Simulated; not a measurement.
# PtHf, HSE06 with spin-orbit coupling: a self-consistent calculation at fixed positions

Program: an electronic-structure code (development build), plane waves with its own PAW datasets. The cell is a crystal's, with a point defect. It was generated, and needn't be a real material.

## Input

Lengths are in Å, energies in eV and positions fractional. Keys for the starting density, mixing and convergence are left out.

```yaml
crystal:
  lattice:
    - [-0.002609, 3.050937, 3.134529]
    - [3.152481, -0.034506, 3.166426]
    - [3.106301, 3.036654, 0.011674]
  atoms:
    - { symbol: Pt, position: [0.510407, 0.521957, 0.481827] }
    - { symbol: Hf, position: [0.19033, 0.296301, 0.243651] }
kpoints:
  mp_grid: { grid: [3, 3, 3], shift: [0, 0, 0] }
magnetization:
  noncollinear: true
  spin_orbit: true
scf:
  occupations: { method: fermi_dirac }
hamiltonian:
  pseudopotentials: { kind: paw_fr }
  xc: hse06
basis:
  ecutwfc: 420
```

## Result

The hybrid ran on the mesh above. Its free energy and density were then corrected to a 5×5×5 mesh, by adding the change that a PBE run showed between the two meshes.

- Free energy: -28260.4228 eV per cell, -14130.2114 eV per atom (its zero depends on the PAW datasets)
- Valence electrons: 44
- k-points at the start of the run: 14
- Spin: spinor wavefunctions, with every site's spin moment under 0.01 μB

Electrons near each atom are the smooth valence density's integral over a sphere (radii in Å: Pt 1.40, Hf 1.40). The spheres may overlap, only waves up to 11 Å⁻¹ are summed, and the values aren't ionic charges.

| Atom | Electrons |
|---|---|
| Pt 1 | 17.12 |
| Hf 2 | 23.79 |

Long-wave Fourier components of the smooth valence density, as its integral over the cell times exp(-iG·r), in electrons:

| h k l | d, Å | Re | Im |
|---|---|---|---|
| 0 1 0 | 3.636 | -18.0 | -16.6 |
| 1 0 0 | 3.587 | -5.60 | -16.8 |
| 1 1 1 | 3.582 | -14.8 | 20.0 |
| 0 0 1 | 3.565 | -11.7 | -20.4 |
| 1 1 0 | 3.144 | -6.64 | -3.79 |
| 0 1 1 | 3.130 | -5.91 | 4.17 |
| 1 0 1 | 3.061 | -4.99 | -6.56 |
| 1 2 1 | 2.234 | 21.0 | -4.00 |
| 1 -1 0 | 2.206 | 18.1 | 8.87 |
| 1 0 -1 | 2.203 | 20.1 | 3.09 |
| 0 1 -1 | 2.200 | 20.0 | -6.25 |
| 2 1 1 | 2.186 | 19.0 | 5.27 |
| 1 1 2 | 2.171 | 20.5 | 2.37 |
| 1 2 0 | 1.904 | -3.07 | 13.1 |

This state isn't known to be the ground state.
